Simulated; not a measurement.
# Ta2Zr4, PBE: a self-consistent calculation at fixed positions

Program: an electronic-structure code (development build), plane waves with its own PAW datasets. The cell is a known structure type with other elements put in, at an estimated volume. It was generated, and needn't be a real material.

## Input

Lengths are in Å, energies in eV and positions fractional. Keys for the starting density, mixing and convergence are left out.

```yaml
crystal:
  lattice:
    - [0.0, 3.781994, 3.781994]
    - [3.781994, 0.0, 3.781994]
    - [3.781994, 3.781994, 0.0]
  atoms:
    - { symbol: Ta, position: [0.0, 0.0, 0.0] }
    - { symbol: Ta, position: [0.25, 0.25, 0.25] }
    - { symbol: Zr, position: [0.625, 0.625, 0.625] }
    - { symbol: Zr, position: [0.125, 0.625, 0.625] }
    - { symbol: Zr, position: [0.625, 0.625, 0.125] }
    - { symbol: Zr, position: [0.625, 0.125, 0.625] }
kpoints:
  mp_grid: { grid: [4, 4, 4], shift: [0.0, 0.0, 0.0] }
magnetization:
  spin_polarized: false
scf:
  occupations: { method: fermi_dirac }
  lower_state_search: "off"
hamiltonian:
  pseudopotentials: { kind: paw }
  xc: pbe
basis:
  ecutwfc: 420
```

## Result

- Free energy: -36595.5615 eV per cell, -6099.2602 eV per atom (its zero depends on the PAW datasets)
- Energy extrapolated to zero smearing: -36595.4156 eV per cell
- Valence electrons: 74
- k-points at the start of the run: 8
- Spin: not polarised

Electrons near each atom are the smooth valence density's integral over a sphere (radii in Å: Ta 1.40, Zr 1.40). The spheres may overlap, only waves up to 11 Å⁻¹ are summed, and the values aren't ionic charges.

| Atom | Electrons |
|---|---|
| Ta 1 | 11.08 |
| Ta 2 | 11.08 |
| Zr 3 | 10.77 |
| Zr 4 | 10.77 |
| Zr 5 | 10.77 |
| Zr 6 | 10.77 |

Long-wave Fourier components of the smooth valence density, as its integral over the cell times exp(-iG·r), in electrons:

| h k l | d, Å | Re | Im |
|---|---|---|---|
| 0 0 1 | 4.367 | -2.73 | 2.73 |
| 0 1 0 | 4.367 | -2.73 | 2.73 |
| 1 0 0 | 4.367 | -2.73 | 2.73 |
| 1 1 1 | 4.367 | -2.73 | -2.73 |
| 0 1 -1 | 2.674 | 11.3 | 0.00 |
| 1 0 -1 | 2.674 | 11.3 | 0.00 |
| 1 1 2 | 2.674 | 11.3 | 0.00 |
| 1 2 1 | 2.674 | 11.3 | 0.00 |
| 1 -1 0 | 2.674 | 11.3 | 0.00 |
| 2 1 1 | 2.674 | 11.3 | 0.00 |
| 0 1 2 | 2.281 | 10.0 | 10.0 |
| 0 2 1 | 2.281 | 10.0 | 10.0 |
| 1 0 2 | 2.281 | 10.0 | 10.0 |
| 1 1 -1 | 2.281 | 10.0 | -10.0 |

This state isn't known to be the ground state.
